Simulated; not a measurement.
# CrCl6K2, r2SCAN: a self-consistent calculation at fixed positions

Program: an electronic-structure code (development build), plane waves with its own PAW datasets. The cell is disordered. It was generated, and needn't be a real material.

## Input

Lengths are in Å, energies in eV and positions fractional. Keys for the starting density, mixing and convergence are left out.

```yaml
crystal:
  lattice:
    - [6.153796, 0.64739, 0.827313]
    - [-0.665462, 6.714087, 0.47465]
    - [-0.038444, -1.496147, 6.592465]
  atoms:
    - { symbol: Cr, position: [0.405567, 0.574118, 0.039842] }
    - { symbol: Cl, position: [0.857971, 0.454322, 0.939584] }
    - { symbol: Cl, position: [0.207963, 0.376791, 0.60766] }
    - { symbol: Cl, position: [0.320203, 0.019979, 0.656435] }
    - { symbol: Cl, position: [0.022092, 0.096875, 0.964801] }
    - { symbol: Cl, position: [0.099523, 0.731503, 0.798951] }
    - { symbol: Cl, position: [0.064007, 0.384953, 0.256129] }
    - { symbol: K, position: [0.663614, 0.635136, 0.544601] }
    - { symbol: K, position: [0.520242, 0.094122, 0.192783] }
kpoints:
  mp_grid: { grid: [3, 3, 3], shift: [0.0, 0.0, 0.5] }
magnetization:
  spin_polarized: false
scf:
  occupations: { method: cold, width: 0.01 }
  lower_state_search: "off"
hamiltonian:
  pseudopotentials: { kind: paw }
  xc: r2scan
basis:
  ecutwfc: 500
```

## Result

- Free energy: -12967.5787 eV per cell, -1440.8421 eV per atom (its zero depends on the PAW datasets)
- Energy extrapolated to zero smearing: -12967.5787 eV per cell
- Valence electrons: 74
- k-points at the start of the run: 14
- Spin: not polarised

Electrons near each atom are the smooth valence density's integral over a sphere (radii in Å: Cr 1.40, Cl 1.28, K 1.40). The spheres may overlap, only waves up to 11 Å⁻¹ are summed, and the values aren't ionic charges.

| Atom | Electrons |
|---|---|
| Cr 1 | 12.53 |
| Cl 2 | 6.14 |
| Cl 3 | 6.10 |
| Cl 4 | 6.16 |
| Cl 5 | 6.13 |
| Cl 6 | 6.10 |
| Cl 7 | 6.16 |
| K 8 | 7.79 |
| K 9 | 7.79 |

Long-wave Fourier components of the smooth valence density, as its integral over the cell times exp(-iG·r), in electrons:

| h k l | d, Å | Re | Im |
|---|---|---|---|
| 0 1 0 | 6.683 | -14.3 | -1.31 |
| 0 0 1 | 6.647 | 12.6 | 4.22 |
| 1 0 0 | 6.208 | -2.37 | -12.9 |
| 0 1 -1 | 5.121 | 4.13 | -1.31 |
| 1 0 1 | 4.793 | 5.72 | 5.82 |
| 1 1 0 | 4.620 | -3.69 | -7.87 |
| 1 -1 0 | 4.480 | 1.63 | 5.45 |
| 0 1 1 | 4.389 | -11.8 | 0.05 |
| 1 0 -1 | 4.318 | -2.83 | -10.0 |
| 1 -1 1 | 4.065 | 5.52 | 11.0 |
| 1 1 -1 | 3.845 | 12.9 | -0.37 |
| 1 1 1 | 3.744 | 21.5 | 6.08 |
| 1 -1 -1 | 3.442 | -11.6 | 2.65 |
| 0 2 0 | 3.342 | 12.9 | -14.2 |

This state isn't known to be the ground state.
